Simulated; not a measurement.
# HfCo2Sn, a composed functional: a self-consistent calculation at fixed positions

Program: an electronic-structure code (development build), plane waves with its own PAW datasets. The cell is disordered. It was generated, and needn't be a real material.

## Input

Lengths are in Å, energies in eV and positions fractional. Keys for the starting density, mixing and convergence are left out.

```yaml
crystal:
  lattice:
    - [4.720035, -0.1639, -0.753297]
    - [0.456226, 4.356386, 0.007602]
    - [0.036668, 0.108461, 3.263823]
  atoms:
    - { symbol: Hf, position: [0.192378, 0.985438, 0.086625] }
    - { symbol: Co, position: [0.910371, 0.420889, 0.46004] }
    - { symbol: Co, position: [0.661255, 0.999246, 0.672612] }
    - { symbol: Sn, position: [0.418022, 0.517808, 0.657895] }
kpoints:
  mp_grid: { grid: [4, 4, 6], shift: [0.5, 0.0, 0.5] }
magnetization:
  spin_polarized: false
scf:
  occupations: { method: fermi_dirac }
  lower_state_search: "off"
hamiltonian:
  pseudopotentials: { kind: paw }
  xc:
    exchange: { pbe: { weight: 1.0, kappa: 0.953, mu: 0.2056 } }
    correlation: lda
basis:
  ecutwfc: 420
```

## Result

- Free energy: -32162.0918 eV per cell, -8040.5230 eV per atom (its zero depends on the PAW datasets)
- Energy extrapolated to zero smearing: -32162.0054 eV per cell
- Valence electrons: 74
- k-points at the start of the run: 48
- Spin: not polarised

Electrons near each atom are the smooth valence density's integral over a sphere (radii in Å: Hf 1.40, Co 1.39, Sn 1.40). The spheres may overlap, only waves up to 11 Å⁻¹ are summed, and the values aren't ionic charges.

| Atom | Electrons |
|---|---|
| Hf 1 | 24.07 |
| Co 2 | 16.68 |
| Co 3 | 16.83 |
| Sn 4 | 12.76 |

Long-wave Fourier components of the smooth valence density, as the integral over the cell of the density times exp(-iG·r), in electrons:

| h k l | d, Å | Re | Im |
|---|---|---|---|
| 1 0 0 | 4.717 | 2.88 | -4.96 |
| 0 1 0 | 4.365 | 12.3 | -3.84 |
| 1 1 0 | 3.330 | 2.66 | -13.6 |
| 0 0 1 | 3.227 | -8.09 | 6.27 |
| 1 -1 0 | 3.091 | -8.14 | -1.97 |
| 1 0 -1 | 2.872 | 14.3 | -5.41 |
| 0 1 1 | 2.655 | 20.7 | 4.98 |
| 0 1 -1 | 2.539 | 22.6 | 7.16 |
| 1 0 1 | 2.494 | -10.2 | -36.0 |
| 1 1 -1 | 2.404 | 29.8 | -5.55 |
| 1 -1 -1 | 2.395 | 32.7 | -17.8 |
| 2 0 0 | 2.359 | -7.49 | -4.04 |
| 1 1 1 | 2.240 | -8.79 | -9.26 |
| 0 2 0 | 2.183 | 34.7 | 9.84 |

This state isn't known to be the ground state. Spin polarisation was switched off, and a magnetic state may lie much lower.
